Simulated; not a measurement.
# GaMgCu, r2SCAN: a self-consistent calculation at fixed positions

Program: an electronic-structure code (development build), plane waves with its own PAW datasets. The cell is a known structure type with other elements put in, then strained and with its atoms displaced. It was generated, and needn't be a real material.

## Input

Lengths are in Å, energies in eV and positions fractional. Keys for the starting density, mixing and convergence are left out.

```yaml
crystal:
  lattice:
    - [0.005201, 2.911516, 2.914359]
    - [2.914329, 0.00337, 2.916191]
    - [2.914049, 2.913067, 0.00365]
  atoms:
    - { symbol: Ga, position: [0.936119, 0.908559, 0.083039] }
    - { symbol: Mg, position: [0.49572, 0.523755, 0.492851] }
    - { symbol: Cu, position: [0.271774, 0.198947, 0.284062] }
kpoints:
  mp_grid: { grid: [5, 5, 5], shift: [0.0, 0.0, 0.0] }
magnetization:
  spin_polarized: false
scf:
  occupations: { method: fermi_dirac, width: 0.0485 }
  lower_state_search: "off"
hamiltonian:
  pseudopotentials: { kind: paw }
  xc: r2scan
basis:
  ecutwfc: 500
```

## Result

- Free energy: -12347.4216 eV per cell, -4115.8072 eV per atom (its zero depends on the PAW datasets)
- Energy extrapolated to zero smearing: -12347.4182 eV per cell
- Valence electrons: 42
- k-points at the start of the run: 63
- Spin: not polarised

Electrons near each atom are the smooth valence density's integral over a sphere (radii in Å: Ga 1.40, Mg 1.40, Cu 1.40). The spheres may overlap, only waves up to 11 Å⁻¹ are summed, and the values aren't ionic charges.

| Atom | Electrons |
|---|---|
| Ga 1 | 12.20 |
| Mg 2 | 9.27 |
| Cu 3 | 18.86 |

Long-wave Fourier components of the smooth valence density, as its integral over the cell times exp(-iG·r), in electrons:

| h k l | d, Å | Re | Im |
|---|---|---|---|
| 1 1 1 | 3.367 | 1.72 | 20.1 |
| 0 1 0 | 3.362 | 5.57 | -8.12 |
| 0 0 1 | 3.361 | -2.33 | -20.1 |
| 1 0 0 | 3.359 | -0.70 | -11.6 |
| 1 1 0 | 2.913 | -2.25 | 3.90 |
| 0 1 1 | 2.912 | 1.56 | -1.81 |
| 1 0 1 | 2.911 | 2.33 | 4.40 |
| 1 2 1 | 2.061 | 20.4 | 8.07 |
| 1 1 2 | 2.060 | 24.2 | -3.48 |
| 2 1 1 | 2.060 | 21.9 | 3.10 |
| 0 1 -1 | 2.058 | 18.9 | 11.1 |
| 1 0 -1 | 2.058 | 21.6 | 6.40 |
| 1 -1 0 | 2.057 | 23.0 | -5.30 |
| 2 2 1 | 1.758 | -2.79 | -2.79 |

This state isn't known to be the ground state.
